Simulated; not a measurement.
# TlS2Cr, PBE +U with spin-orbit coupling: a self-consistent calculation at fixed positions

Program: an electronic-structure code (development build), plane waves with its own PAW datasets. The cell matches entry 1530653 of the Crystallography Open Database, at 0.995 times its volume per atom.

## Input

Lengths are in Å, energies in eV and positions fractional. Keys for the starting density, mixing and convergence are left out.

```yaml
crystal:
  lattice:
    - [3.531505, 0.0, 0.0]
    - [-1.765753, 3.058376, 0.0]
    - [-1.765753, 1.019455, 7.293257]
  atoms:
    - { symbol: Tl, position: [0.1667, 0.8333, 0.5001] }
    - { symbol: S, position: [0.39, 0.61, 0.17] }
    - { symbol: Cr, position: [0.0, 0.0, 0.0], spin: 3, spin_axis: [-0.23317, 0.13462, 0.96307] }
    - { symbol: S, position: [0.61, 0.39, 0.83] }
kpoints:
  mp_grid: { grid: [6, 6, 3], shift: [0.5, 0.5, 0.5] }
magnetization:
  noncollinear: true
  spin_orbit: true
scf:
  occupations: { method: fermi_dirac }
hamiltonian:
  pseudopotentials: { kind: paw_fr }
  xc: pbe
  hubbard:
    projectors: all-electron-ortho-atomic
    sites: [{ species: Cr, l: d, u_eff: 2.91 }]
basis:
  ecutwfc: 420
```

## Result

- Free energy: -16662.3630 eV per cell, -4165.5908 eV per atom (its zero depends on the PAW datasets)
- Energy extrapolated to zero smearing: -16662.3540 eV per cell
- Valence electrons: 39
- k-points at the start of the run: 108
- Spin: spinor wavefunctions
- Total spin moment of the cell: about (-0.3, 0.2, 3.0) μB

Electrons near each atom are the smooth valence density's integral over a sphere (radii in Å: Tl 1.40, S 1.32, Cr 1.40). The spheres may overlap, only waves up to 11 Å⁻¹ are summed, and the values aren't ionic charges. The spin moments are the program's own, under a smooth weight round each atom that overlaps its neighbours', so an atom can show some of a neighbour's spin and they needn't add up to the total.

| Atom | Electrons | Spin moment (x, y, z), μB |
|---|---|---|
| Tl 1 | 11.19 | 0.00, 0.00, 0.00 |
| S 2 | 5.44 | 0.00, 0.00, -0.02 |
| Cr 3 | 13.50 | -0.32, 0.18, 2.78 |
| S 4 | 5.45 | 0.00, 0.00, -0.02 |

Eigenvalues of the Hubbard occupation matrices (spin and orbital together):

- Cr 3 3d: 0.06 0.07 0.07 0.27 0.27 0.52 0.52 0.98 0.98 0.98

Long-wave Fourier components of the smooth valence density, as its integral over the cell times exp(-iG·r), in electrons:

| h k l | d, Å | Re | Im |
|---|---|---|---|
| 0 0 1 | 7.293 | 6.52 | 0.01 |
| 0 0 2 | 3.647 | 14.9 | -0.01 |
| 0 1 0 | 3.029 | 8.72 | 6.06 |
| 1 -1 -1 | 3.029 | 8.72 | 6.06 |
| 1 0 0 | 3.029 | 8.72 | -6.06 |
| 0 1 1 | 2.945 | 6.82 | -5.88 |
| 1 -1 0 | 2.945 | 6.82 | -5.88 |
| 1 0 -1 | 2.945 | 6.82 | 5.88 |
| 0 1 -1 | 2.669 | 1.68 | -5.24 |
| 1 -1 -2 | 2.669 | 1.68 | -5.24 |
| 1 0 1 | 2.669 | 1.68 | 5.24 |
| 0 1 2 | 2.507 | 14.4 | 4.82 |
| 1 -1 1 | 2.507 | 14.4 | 4.82 |
| 1 0 -2 | 2.507 | 14.4 | -4.82 |

This state isn't known to be the ground state.
